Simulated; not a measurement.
# B8Dy8, a composed functional: a self-consistent calculation at fixed positions

Program: an electronic-structure code (development build), plane waves with its own PAW datasets. The cell is a known structure type with other elements put in, at an estimated volume. It was generated, and needn't be a real material.

## Input

Lengths are in Å, energies in eV and positions fractional. Keys for the starting density, mixing and convergence are left out.

```yaml
crystal:
  lattice:
    - [0.0, 6.402939, 0.0]
    - [5.94472, -3.20147, 0.0]
    - [-0.681616, 3.20147, -9.534101]
  atoms:
    - { symbol: B, position: [0.35321, 0.93379, 0.81219] }
    - { symbol: B, position: [0.23161, 0.56621, 0.68781] }
    - { symbol: B, position: [0.64679, 0.06621, 0.18781] }
    - { symbol: B, position: [0.76839, 0.43379, 0.31219] }
    - { symbol: B, position: [0.13678, 0.83853, 0.64345] }
    - { symbol: B, position: [0.9417, 0.66147, 0.85655] }
    - { symbol: B, position: [0.86322, 0.16147, 0.35655] }
    - { symbol: B, position: [0.0583, 0.33853, 0.14345] }
    - { symbol: Dy, position: [0.68847, 0.34197, 0.64117] }
    - { symbol: Dy, position: [0.98767, 0.15803, 0.85883] }
    - { symbol: Dy, position: [0.31153, 0.65803, 0.35883] }
    - { symbol: Dy, position: [0.01233, 0.84197, 0.14117] }
    - { symbol: Dy, position: [0.46282, 0.69074, 0.95332] }
    - { symbol: Dy, position: [0.7254, 0.80926, 0.54668] }
    - { symbol: Dy, position: [0.53718, 0.30926, 0.04668] }
    - { symbol: Dy, position: [0.2746, 0.19074, 0.45332] }
kpoints:
  mp_grid: { grid: [4, 3, 2], shift: [0.5, 0.0, 0.5] }
magnetization:
  spin_polarized: false
scf:
  occupations: { method: fermi_dirac }
  lower_state_search: "off"
hamiltonian:
  pseudopotentials: { kind: paw }
  xc: { exchange: pbe, correlation: lda }
basis:
  ecutwfc: 420
```

## Result

- Free energy: -86699.5889 eV per cell, -5418.7243 eV per atom (its zero depends on the PAW datasets)
- Energy extrapolated to zero smearing: -86697.3330 eV per cell
- Valence electrons: 184
- k-points at the start of the run: 12
- Spin: not polarised

Electrons near each atom are the smooth valence density's integral over a sphere (radii in Å: B 1.15, Dy 1.40). The spheres may overlap, only waves up to 11 Å⁻¹ are summed, and the values aren't ionic charges.

| Atom | Electrons |
|---|---|
| B 1 | 2.30 |
| B 2 | 2.30 |
| B 3 | 2.30 |
| B 4 | 2.30 |
| B 5 | 2.32 |
| B 6 | 2.32 |
| B 7 | 2.32 |
| B 8 | 2.32 |
| Dy 9 | 17.84 |
| Dy 10 | 17.84 |
| Dy 11 | 17.84 |
| Dy 12 | 17.84 |
| Dy 13 | 17.90 |
| Dy 14 | 17.90 |
| Dy 15 | 17.90 |
| Dy 16 | 17.90 |

Long-wave Fourier components of the smooth valence density, as its integral over the cell times exp(-iG·r), in electrons:

| h k l | d, Å | Re | Im |
|---|---|---|---|
| 1 0 0 | 5.454 | -11.8 | 0.00 |
| 1 -1 1 | 5.454 | -11.8 | 0.00 |
| 1 0 1 | 5.354 | -21.7 | 0.00 |
| 1 -1 0 | 5.354 | 21.7 | 0.00 |
| 0 1 -1 | 5.204 | -15.5 | 0.00 |
| 0 1 1 | 4.881 | 15.2 | 0.00 |
| 0 0 2 | 4.767 | 32.5 | 0.00 |
| 1 0 -1 | 4.289 | 24.7 | 0.00 |
| 1 -1 2 | 4.289 | -24.7 | 0.00 |
| 1 0 2 | 4.147 | 8.41 | 0.00 |
| 1 -1 -1 | 4.147 | 8.41 | 0.00 |
| 1 1 0 | 3.347 | 32.8 | 0.00 |
| 1 -2 1 | 3.347 | -32.8 | 0.00 |
| 1 1 1 | 3.279 | 52.8 | 0.00 |

This state isn't known to be the ground state.
